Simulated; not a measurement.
# Zn2Ti4O8, PBE +U: a self-consistent calculation at fixed positions

Program: an electronic-structure code (development build), plane waves with its own PAW datasets. The cell is a known structure type with other elements put in, at an estimated volume. It was generated, and needn't be a real material.

## Input

Lengths are in Å, energies in eV and positions fractional. Keys for the starting density, mixing and convergence are left out.

```yaml
crystal:
  lattice:
    - [0.0, 4.25392673, 4.25392673]
    - [4.25392673, 0.0, 4.25392673]
    - [4.25392673, 4.25392673, 0.0]
  atoms:
    - { symbol: Zn, position: [0.0, 0.0, 0.0] }
    - { symbol: Zn, position: [0.25, 0.25, 0.25] }
    - { symbol: Ti, position: [0.625, 0.625, 0.625], spin: 1.0 }
    - { symbol: Ti, position: [0.125, 0.625, 0.625], spin: 1.0 }
    - { symbol: Ti, position: [0.625, 0.625, 0.125], spin: 1.0 }
    - { symbol: Ti, position: [0.625, 0.125, 0.625], spin: -1.0 }
    - { symbol: O, position: [0.385, 0.385, 0.385] }
    - { symbol: O, position: [0.405, 0.865, 0.865] }
    - { symbol: O, position: [0.385, 0.385, 0.845] }
    - { symbol: O, position: [0.865, 0.405, 0.865] }
    - { symbol: O, position: [0.845, 0.385, 0.385] }
    - { symbol: O, position: [0.865, 0.865, 0.865] }
    - { symbol: O, position: [0.385, 0.845, 0.385] }
    - { symbol: O, position: [0.865, 0.865, 0.405] }
kpoints:
  mp_grid: { grid: [4, 4, 4], shift: [0.0, 0.0, 0.0] }
magnetization:
  spin_polarized: true
scf:
  occupations: { method: cold, width: 0.1991 }
hamiltonian:
  pseudopotentials: { kind: paw }
  xc: pbe
  hubbard:
    projectors: all-electron-ortho-atomic
    sites: [{ species: Ti, l: d, u_eff: 4.06 }]
basis:
  ecutwfc: 420
```

## Result

- Free energy: -21179.4137 eV per cell, -1512.8153 eV per atom (its zero depends on the PAW datasets)
- Energy extrapolated to zero smearing: -21179.4137 eV per cell
- Valence electrons: 120
- k-points at the start of the run: 36 (the crystal's symmetry wasn't imposed)
- Spin: collinear
- Total spin moment of the cell: about 2.0 μB

Electrons near each atom are the smooth valence density's integral over a sphere (radii in Å: Zn 1.40, Ti 1.40, O 0.95). The spheres may overlap, only waves up to 11 Å⁻¹ are summed, and the values aren't ionic charges. The spin moments are the program's own, from other spheres that don't overlap.

| Atom | Electrons | Spin moment, μB |
|---|---|---|
| Zn 1 | 11.72 | 0.01 |
| Zn 2 | 11.72 | 0.01 |
| Ti 3 | 11.53 | 0.70 |
| Ti 4 | 11.53 | 0.70 |
| Ti 5 | 11.52 | 0.71 |
| Ti 6 | 11.53 | -0.69 |
| O 7 | 5.79 | 0.00 |
| O 8 | 5.79 | 0.00 |
| O 9 | 5.79 | -0.01 |
| O 10 | 5.79 | 0.00 |
| O 11 | 5.79 | 0.00 |
| O 12 | 5.79 | 0.00 |
| O 13 | 5.79 | 0.00 |
| O 14 | 5.79 | -0.01 |

Long-wave Fourier components of the smooth valence density, as its integral over the cell times exp(-iG·r), in electrons:

| h k l | d, Å | Re | Im |
|---|---|---|---|
| 0 0 1 | 4.912 | -6.20 | 6.20 |
| 0 1 0 | 4.912 | -6.23 | 6.23 |
| 1 0 0 | 4.912 | -6.22 | 6.22 |
| 1 1 1 | 4.912 | -6.22 | -6.22 |
| 0 1 1 | 4.254 | 0.00 | -0.02 |
| 1 1 0 | 4.254 | 0.00 | 0.03 |
| 0 1 -1 | 3.008 | 17.6 | 0.00 |
| 1 0 -1 | 3.008 | 17.5 | 0.00 |
| 1 1 2 | 3.008 | 17.5 | 0.00 |
| 1 -1 0 | 3.008 | 17.5 | 0.00 |
| 1 2 1 | 3.008 | 17.5 | 0.00 |
| 2 1 1 | 3.008 | 17.6 | 0.00 |
| 0 1 2 | 2.565 | 15.9 | 15.9 |
| 0 2 1 | 2.565 | 15.9 | 15.9 |

This state isn't known to be the ground state.
